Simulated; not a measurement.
# MnPtSb, PBE: a self-consistent calculation at fixed positions

Program: an electronic-structure code (development build), plane waves with its own PAW datasets. The cell is strained, with displaced atoms. It was generated, and needn't be a real material.

## Input

Lengths are in Å, energies in eV and positions fractional. Keys for the starting density, mixing and convergence are left out.

```yaml
crystal:
  lattice:
    - [-0.050382, 3.003248, 3.132982]
    - [3.022096, 0.020264, 3.062336]
    - [3.048143, 2.958649, -0.005783]
  atoms:
    - { symbol: Mn, position: [0.315345, 0.174649, 0.205291] }
    - { symbol: Pt, position: [0.540847, 0.549115, 0.514047] }
    - { symbol: Sb, position: [0.978297, 0.046829, 0.019416] }
kpoints:
  mp_grid: { grid: [5, 5, 5], shift: [0.5, 0.5, 0.0] }
magnetization:
  spin_polarized: false
scf:
  occupations: { method: fermi_dirac }
  lower_state_search: "off"
hamiltonian:
  pseudopotentials: { kind: paw }
  xc: pbe
basis:
  ecutwfc: 420
```

## Result

- Free energy: -22904.9401 eV per cell, -7634.9800 eV per atom (its zero depends on the PAW datasets)
- Energy extrapolated to zero smearing: -22904.8696 eV per cell
- Valence electrons: 48
- k-points at the start of the run: 63
- Spin: not polarised

Electrons near each atom are the smooth valence density's integral over a sphere (radii in Å: Mn 1.40, Pt 1.40, Sb 1.40). The spheres may overlap, only waves up to 11 Å⁻¹ are summed, and the values aren't ionic charges.

| Atom | Electrons |
|---|---|
| Mn 1 | 15.21 |
| Pt 2 | 17.10 |
| Sb 3 | 13.29 |

Long-wave Fourier components of the smooth valence density, as its integral over the cell times exp(-iG·r), in electrons:

| h k l | d, Å | Re | Im |
|---|---|---|---|
| 1 0 0 | 3.576 | -6.71 | -5.98 |
| 0 0 1 | 3.506 | 0.80 | -11.0 |
| 1 1 1 | 3.500 | -4.10 | 15.4 |
| 0 1 0 | 3.469 | 3.02 | -9.19 |
| 1 1 0 | 3.099 | 7.72 | -8.12 |
| 0 1 1 | 3.059 | 10.7 | -15.2 |
| 1 0 1 | 2.970 | 8.56 | -2.18 |
| 1 0 -1 | 2.205 | 20.0 | -4.83 |
| 2 1 1 | 2.168 | 18.7 | -7.12 |
| 1 2 1 | 2.151 | 14.9 | -3.48 |
| 1 -1 0 | 2.139 | 18.0 | -3.18 |
| 1 1 2 | 2.123 | 17.3 | -2.54 |
| 0 1 -1 | 2.122 | 21.0 | -1.10 |
| 2 1 0 | 1.885 | 3.85 | 10.6 |

This state isn't known to be the ground state.
